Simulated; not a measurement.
# Cr2O2Tl2, PBE +U: a self-consistent calculation at fixed positions

Program: an electronic-structure code (development build), plane waves with its own PAW datasets. The cell is a known structure type with other elements put in, then strained and with its atoms displaced. It was generated, and needn't be a real material.

## Input

Lengths are in Å, energies in eV and positions fractional. Keys for the starting density, mixing and convergence are left out.

```yaml
crystal:
  lattice:
    - [3.681254, 0.044765, 0.015185]
    - [0.037453, 3.214842, 0.000911]
    - [0.032861, 0.002356, 8.123487]
  atoms:
    - { symbol: Cr, position: [0.248242, 0.25822, 0.105496] }
    - { symbol: Cr, position: [0.749637, 0.758498, 0.89771] }
    - { symbol: O, position: [0.242409, 0.740389, 0.96505] }
    - { symbol: O, position: [0.748705, 0.25175, 0.033303] }
    - { symbol: Tl, position: [0.250092, 0.748685, 0.318291] }
    - { symbol: Tl, position: [0.744917, 0.248036, 0.675583] }
kpoints:
  mp_grid: { grid: [5, 6, 3], shift: [0.0, 0.0, 0.5] }
magnetization:
  spin_polarized: true
scf:
  occupations: { method: fermi_dirac }
hamiltonian:
  pseudopotentials: { kind: paw }
  xc: pbe
  hubbard:
    projectors: all-electron-ortho-atomic
    sites: [{ species: Cr, l: d, u_eff: 1.97 }]
    double_counting: amf
basis:
  ecutwfc: 420
```

## Result

- Free energy: -30775.6962 eV per cell, -5129.2827 eV per atom (its zero depends on the PAW datasets)
- Energy extrapolated to zero smearing: -30775.6545 eV per cell
- Valence electrons: 66
- k-points at the start of the run: 46
- Spin: collinear
- Total spin moment of the cell: about 0.1 μB

Electrons near each atom are the smooth valence density's integral over a sphere (radii in Å: Cr 1.40, O 0.95, Tl 1.40). The spheres may overlap, only waves up to 11 Å⁻¹ are summed, and the values aren't ionic charges. The spin moments are the program's own, from other spheres that don't overlap.

| Atom | Electrons | Spin moment, μB |
|---|---|---|
| Cr 1 | 14.46 | -1.99 |
| Cr 2 | 14.45 | 2.05 |
| O 3 | 5.83 | 0.02 |
| O 4 | 5.83 | -0.02 |
| Tl 5 | 11.53 | -0.01 |
| Tl 6 | 11.48 | 0.02 |

Long-wave Fourier components of the smooth valence density, as its integral over the cell times exp(-iG·r), in electrons:

| h k l | d, Å | Re | Im |
|---|---|---|---|
| 0 0 1 | 8.123 | 21.8 | -0.35 |
| 0 0 2 | 4.062 | 3.74 | -0.45 |
| 1 0 1 | 3.363 | -23.8 | -0.38 |
| 1 0 -1 | 3.342 | 24.4 | 0.10 |
| 0 1 0 | 3.214 | -0.29 | -0.02 |
| 0 1 1 | 2.989 | -1.33 | 1.03 |
| 0 1 -1 | 2.988 | 0.71 | -0.34 |
| 1 0 2 | 2.738 | -3.65 | 0.90 |
| 1 0 -2 | 2.716 | 4.24 | 0.61 |
| 0 0 3 | 2.708 | 11.8 | 1.00 |
| 0 1 2 | 2.521 | -27.9 | 0.62 |
| 0 1 -2 | 2.520 | 27.4 | -0.72 |
| 1 1 0 | 2.450 | 2.06 | 1.44 |
| 1 -1 0 | 2.393 | -1.88 | 0.87 |

This state isn't known to be the ground state.
